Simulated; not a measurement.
# Ce2Al2Ge6, PBE +U: a self-consistent calculation at fixed positions

Program: an electronic-structure code (development build), plane waves with its own PAW datasets. The cell is a known structure type with other elements put in, at an estimated volume. It was generated, and needn't be a real material.

## Input

Lengths are in Å, energies in eV and positions fractional. Keys for the starting density, mixing and convergence are left out.

```yaml
crystal:
  lattice:
    - [6.162096, 0.0, 0.0]
    - [-3.081048, 5.336536, 0.0]
    - [0.0, 0.0, 5.733455]
  atoms:
    - { symbol: Ce, position: [0.3333, 0.6667, 0.75] }
    - { symbol: Ce, position: [0.6666, 0.3333, 0.25] }
    - { symbol: Al, position: [0.0, 0.0, 0.0] }
    - { symbol: Al, position: [0.0, 0.0, 0.5] }
    - { symbol: Ge, position: [0.19308, 0.3862, 0.25] }
    - { symbol: Ge, position: [0.80688, 0.19308, 0.75] }
    - { symbol: Ge, position: [0.6138, 0.80688, 0.25] }
    - { symbol: Ge, position: [0.80692, 0.6138, 0.75] }
    - { symbol: Ge, position: [0.19312, 0.80692, 0.25] }
    - { symbol: Ge, position: [0.3862, 0.19312, 0.75] }
kpoints:
  mp_grid: { grid: [4, 4, 3], shift: [0.0, 0.0, 0.5] }
magnetization:
  spin_polarized: false
scf:
  occupations: { method: fermi_dirac, width: 0.0645 }
hamiltonian:
  pseudopotentials: { kind: paw }
  xc: pbe
  hubbard:
    projectors: all-electron-ortho-atomic
    sites: [{ species: Ce, l: f, u_eff: 4.59 }]
basis:
  ecutwfc: 420
```

## Result

- Free energy: -39994.0983 eV per cell, -3999.4098 eV per atom (its zero depends on the PAW datasets)
- Energy extrapolated to zero smearing: -39994.0419 eV per cell
- Valence electrons: 114
- k-points at the start of the run: 26 (the crystal's symmetry wasn't imposed)
- Spin: not polarised

Electrons near each atom are the smooth valence density's integral over a sphere (radii in Å: Ce 1.40, Al 1.40, Ge 1.40). The spheres may overlap, only waves up to 11 Å⁻¹ are summed, and the values aren't ionic charges.

| Atom | Electrons |
|---|---|
| Ce 1 | 9.37 |
| Ce 2 | 9.37 |
| Al 3 | 2.46 |
| Al 4 | 2.46 |
| Ge 5 | 13.16 |
| Ge 6 | 13.16 |
| Ge 7 | 13.16 |
| Ge 8 | 13.16 |
| Ge 9 | 13.16 |
| Ge 10 | 13.16 |

Eigenvalues of the Hubbard occupation matrices (for one spin):

- Ce 1 4f: 0.01 0.01 0.01 0.02 0.02 0.02 0.42
- Ce 2 4f: 0.01 0.01 0.01 0.02 0.02 0.02 0.42

Long-wave Fourier components of the smooth valence density, as its integral over the cell times exp(-iG·r), in electrons:

| h k l | d, Å | Re | Im |
|---|---|---|---|
| 0 1 0 | 5.337 | -6.25 | 0.00 |
| 1 0 0 | 5.337 | -6.25 | 0.00 |
| 1 -1 0 | 5.337 | -6.25 | 0.00 |
| 0 1 1 | 3.906 | 15.5 | 0.00 |
| 0 1 -1 | 3.906 | -15.5 | 0.00 |
| 1 0 1 | 3.906 | -15.5 | 0.00 |
| 1 0 -1 | 3.906 | 15.5 | 0.00 |
| 1 -1 1 | 3.906 | 15.5 | 0.00 |
| 1 -1 -1 | 3.906 | -15.5 | 0.00 |
| 1 1 0 | 3.081 | -4.52 | 0.00 |
| 1 -2 0 | 3.081 | -4.52 | 0.00 |
| 2 -1 0 | 3.081 | -4.52 | 0.01 |
| 0 0 2 | 2.867 | -64.0 | 0.00 |
| 1 1 1 | 2.714 | -0.01 | -0.02 |

This state isn't known to be the ground state.
